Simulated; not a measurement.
# Ti4O6, r2SCAN: a self-consistent calculation at fixed positions

Program: an electronic-structure code (development build), plane waves with its own PAW datasets. The cell is strained, with displaced atoms. It was generated, and needn't be a real material.

## Input

Lengths are in Å, energies in eV and positions fractional. Keys for the starting density, mixing and convergence are left out.

```yaml
crystal:
  lattice:
    - [5.46553069, 0.08456379, 0.01740076]
    - [3.06111526, 4.59699099, 0.02177054]
    - [3.02898725, 1.66704254, 4.35778955]
  atoms:
    - { symbol: Ti, position: [0.10355444, 0.10080075, 0.1008832], spin: 1.0 }
    - { symbol: Ti, position: [0.40172877, 0.40392961, 0.3994292], spin: -1.0 }
    - { symbol: Ti, position: [0.89503527, 0.89222318, 0.90738596], spin: 1.0 }
    - { symbol: Ti, position: [0.59849355, 0.60002284, 0.60358776], spin: -1.0 }
    - { symbol: O, position: [0.69453811, 0.80011041, 0.25161622] }
    - { symbol: O, position: [0.25221299, 0.69823054, 0.80290355] }
    - { symbol: O, position: [0.80383162, 0.24958486, 0.6978237] }
    - { symbol: O, position: [0.30250956, 0.20500241, 0.74704239] }
    - { symbol: O, position: [0.74332767, 0.30719694, 0.20071324] }
    - { symbol: O, position: [0.19667949, 0.74487127, 0.30100352] }
kpoints:
  mp_grid: { grid: [4, 4, 4], shift: [0.0, 0.0, 0.0] }
magnetization:
  spin_polarized: true
scf:
  occupations: { method: methfessel_paxton, width: 0.0176 }
hamiltonian:
  pseudopotentials: { kind: paw }
  xc: r2scan
basis:
  ecutwfc: 500
```

## Result

- Free energy: -13416.5174 eV per cell, -1341.6517 eV per atom (its zero depends on the PAW datasets)
- Energy extrapolated to zero smearing: -13416.5174 eV per cell
- Valence electrons: 84
- k-points at the start of the run: 36
- Spin: collinear
- Total spin moment of the cell: about 0.0 μB

Electrons near each atom are the smooth valence density's integral over a sphere (radii in Å: Ti 1.40, O 0.95). The spheres may overlap, only waves up to 11 Å⁻¹ are summed, and the values aren't ionic charges. The spin moments are the program's own, from other spheres that don't overlap.

| Atom | Electrons | Spin moment, μB |
|---|---|---|
| Ti 1 | 15.00 | 0.12 |
| Ti 2 | 15.83 | -0.08 |
| Ti 3 | 15.24 | -0.11 |
| Ti 4 | 15.46 | 0.09 |
| O 5 | 6.33 | 0.00 |
| O 6 | 6.42 | 0.00 |
| O 7 | 6.33 | 0.00 |
| O 8 | 6.30 | 0.00 |
| O 9 | 6.41 | 0.00 |
| O 10 | 6.42 | 0.00 |

Long-wave Fourier components of the smooth valence density, as its integral over the cell times exp(-iG·r), in electrons:

| h k l | d, Å | Re | Im |
|---|---|---|---|
| 1 1 1 | 4.632 | -0.65 | -0.12 |
| 0 0 1 | 4.344 | 0.14 | -0.28 |
| 0 1 0 | 4.259 | -1.05 | 0.49 |
| 1 0 0 | 4.224 | -0.74 | 0.03 |
| 1 1 0 | 3.798 | 19.2 | 0.24 |
| 0 1 1 | 3.776 | 19.7 | 0.26 |
| 1 0 1 | 3.744 | 19.4 | -0.01 |
| 1 1 2 | 2.775 | -30.0 | 0.68 |
| 1 2 1 | 2.751 | -30.0 | 0.87 |
| 2 1 1 | 2.720 | -29.4 | 0.01 |
| 0 1 -1 | 2.616 | 17.3 | 0.60 |
| 1 0 -1 | 2.610 | 17.3 | 0.24 |
| 1 -1 0 | 2.556 | 17.2 | 0.01 |
| 1 2 2 | 2.374 | 0.17 | -0.61 |

This state isn't known to be the ground state.
